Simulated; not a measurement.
# Se2Pd2O6, PBE: a self-consistent calculation at fixed positions

Program: an electronic-structure code (development build), plane waves with its own PAW datasets. The cell is disordered. It was generated, and needn't be a real material.

## Input

Lengths are in Å, energies in eV and positions fractional. Keys for the starting density, mixing and convergence are left out.

```yaml
crystal:
  lattice:
    - [5.840306, -1.043527, -1.133942]
    - [0.393572, 4.633323, 0.357716]
    - [0.466477, 0.540935, 6.123227]
  atoms:
    - { symbol: Se, position: [0.602345, 0.107298, 0.385829] }
    - { symbol: Se, position: [0.469828, 0.563825, 0.580929] }
    - { symbol: Pd, position: [0.052109, 0.037956, 0.666765] }
    - { symbol: Pd, position: [0.51035, 0.619143, 0.057376] }
    - { symbol: O, position: [0.907921, 0.535389, 0.404486] }
    - { symbol: O, position: [0.912415, 0.153982, 0.157734] }
    - { symbol: O, position: [0.198677, 0.35893, 0.308123] }
    - { symbol: O, position: [0.229135, 0.081685, 0.078953] }
    - { symbol: O, position: [0.070439, 0.658334, 0.039653] }
    - { symbol: O, position: [0.571708, 0.107639, 0.803716] }
kpoints:
  mp_grid: { grid: [3, 4, 3], shift: [0.0, 0.5, 0.5] }
magnetization:
  spin_polarized: false
scf:
  occupations: { method: fermi_dirac }
  lower_state_search: "off"
hamiltonian:
  pseudopotentials: { kind: paw }
  xc: pbe
basis:
  ecutwfc: 420
```

## Result

- Free energy: -28259.7662 eV per cell, -2825.9766 eV per atom (its zero depends on the PAW datasets)
- Energy extrapolated to zero smearing: -28259.5320 eV per cell
- Valence electrons: 104
- k-points at the start of the run: 18
- Spin: not polarised

Electrons near each atom are the smooth valence density's integral over a sphere (radii in Å: Se 1.40, Pd 1.40, O 0.95). The spheres may overlap, only waves up to 11 Å⁻¹ are summed, and the values aren't ionic charges.

| Atom | Electrons |
|---|---|
| Se 1 | 14.48 |
| Se 2 | 14.53 |
| Pd 3 | 16.63 |
| Pd 4 | 16.69 |
| O 5 | 5.19 |
| O 6 | 5.15 |
| O 7 | 5.18 |
| O 8 | 5.16 |
| O 9 | 5.14 |
| O 10 | 5.25 |

Long-wave Fourier components of the smooth valence density, as its integral over the cell times exp(-iG·r), in electrons:

| h k l | d, Å | Re | Im |
|---|---|---|---|
| 0 0 1 | 6.036 | -7.50 | -5.89 |
| 1 0 0 | 5.969 | -14.1 | -2.93 |
| 0 1 0 | 4.580 | 2.00 | -5.16 |
| 1 0 -1 | 4.506 | -4.49 | -9.55 |
| 1 0 1 | 4.023 | 5.07 | -1.66 |
| 0 1 1 | 3.963 | -8.99 | 19.8 |
| 1 -1 0 | 3.792 | 15.1 | 11.5 |
| 1 -1 -1 | 3.552 | -2.45 | -13.9 |
| 1 1 0 | 3.494 | 19.3 | -4.64 |
| 0 1 -1 | 3.398 | 0.70 | 2.02 |
| 1 1 1 | 3.098 | 4.80 | 5.54 |
| 0 0 2 | 3.018 | 9.41 | -16.1 |
| 2 0 0 | 2.984 | 35.0 | -17.2 |
| 1 1 -1 | 2.954 | -5.06 | -23.0 |

This state isn't known to be the ground state.
